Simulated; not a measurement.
# Sn4Hf4, a composed functional: a self-consistent calculation at fixed positions

Program: an electronic-structure code (development build), plane waves with its own PAW datasets. The cell matches entry 2310242 of the Crystallography Open Database, at 1.042 times its volume per atom.

## Input

Lengths are in Å, energies in eV and positions fractional. Keys for the starting density, mixing and convergence are left out.

```yaml
crystal:
  lattice:
    - [5.671357, 0.0, 0.0]
    - [0.0, 5.671357, 0.0]
    - [0.0, 0.0, 5.671357]
  atoms:
    - { symbol: Sn, position: [0.845, 0.845, 0.845] }
    - { symbol: Sn, position: [0.655, 0.155, 0.345] }
    - { symbol: Sn, position: [0.345, 0.655, 0.155] }
    - { symbol: Sn, position: [0.155, 0.345, 0.655] }
    - { symbol: Hf, position: [0.155, 0.155, 0.155] }
    - { symbol: Hf, position: [0.345, 0.845, 0.655] }
    - { symbol: Hf, position: [0.655, 0.345, 0.845] }
    - { symbol: Hf, position: [0.845, 0.655, 0.345] }
kpoints:
  mp_grid: { grid: [2, 2, 2], shift: [0, 0, 0] }
magnetization:
  spin_polarized: false
scf:
  occupations: { method: cold, width: 0.1327 }
hamiltonian:
  pseudopotentials: { kind: paw }
  xc:
    exchange: pbe
    correlation: pbe
    exx: { coeff: 0.115, omega: 0.136 }
basis:
  ecutwfc: 420
```

## Result

The hybrid ran on the mesh above. Its free energy and density were then corrected to a 3×3×3 mesh, by adding the change that a PBE run showed between the two meshes.

- Free energy: -86992.3432 eV per cell, -10874.0429 eV per atom (its zero depends on the PAW datasets)
- Valence electrons: 160
- k-points at the start of the run: 4
- Spin: not polarised

Electrons near each atom are the smooth valence density's integral over a sphere (radii in Å: Sn 1.40, Hf 1.40). The spheres may overlap, only waves up to 11 Å⁻¹ are summed, and the values aren't ionic charges.

| Atom | Electrons |
|---|---|
| Sn 1 | 12.41 |
| Sn 2 | 12.41 |
| Sn 3 | 12.41 |
| Sn 4 | 12.41 |
| Hf 5 | 23.85 |
| Hf 6 | 23.85 |
| Hf 7 | 23.85 |
| Hf 8 | 23.85 |

Long-wave Fourier components of the smooth valence density, as its integral over the cell times exp(-iG·r), in electrons:

| h k l | d, Å | Re | Im |
|---|---|---|---|
| 0 1 1 | 4.010 | 0.00 | -19.1 |
| 0 1 -1 | 4.010 | 0.00 | -19.1 |
| 1 0 1 | 4.010 | 0.00 | -19.1 |
| 1 0 -1 | 4.010 | 0.00 | 19.1 |
| 1 1 0 | 4.010 | 0.00 | -19.1 |
| 1 -1 0 | 4.010 | 0.00 | -19.1 |
| 1 1 1 | 3.274 | 19.2 | 21.5 |
| 1 1 -1 | 3.274 | 19.2 | -21.5 |
| 1 -1 1 | 3.274 | 19.2 | -21.5 |
| 1 -1 -1 | 3.274 | 19.2 | 21.5 |
| 0 0 2 | 2.836 | -35.8 | 0.00 |
| 0 2 0 | 2.836 | -35.8 | 0.00 |
| 2 0 0 | 2.836 | -35.8 | 0.00 |
| 0 1 2 | 2.536 | 0.00 | -17.3 |

This state isn't known to be the ground state.
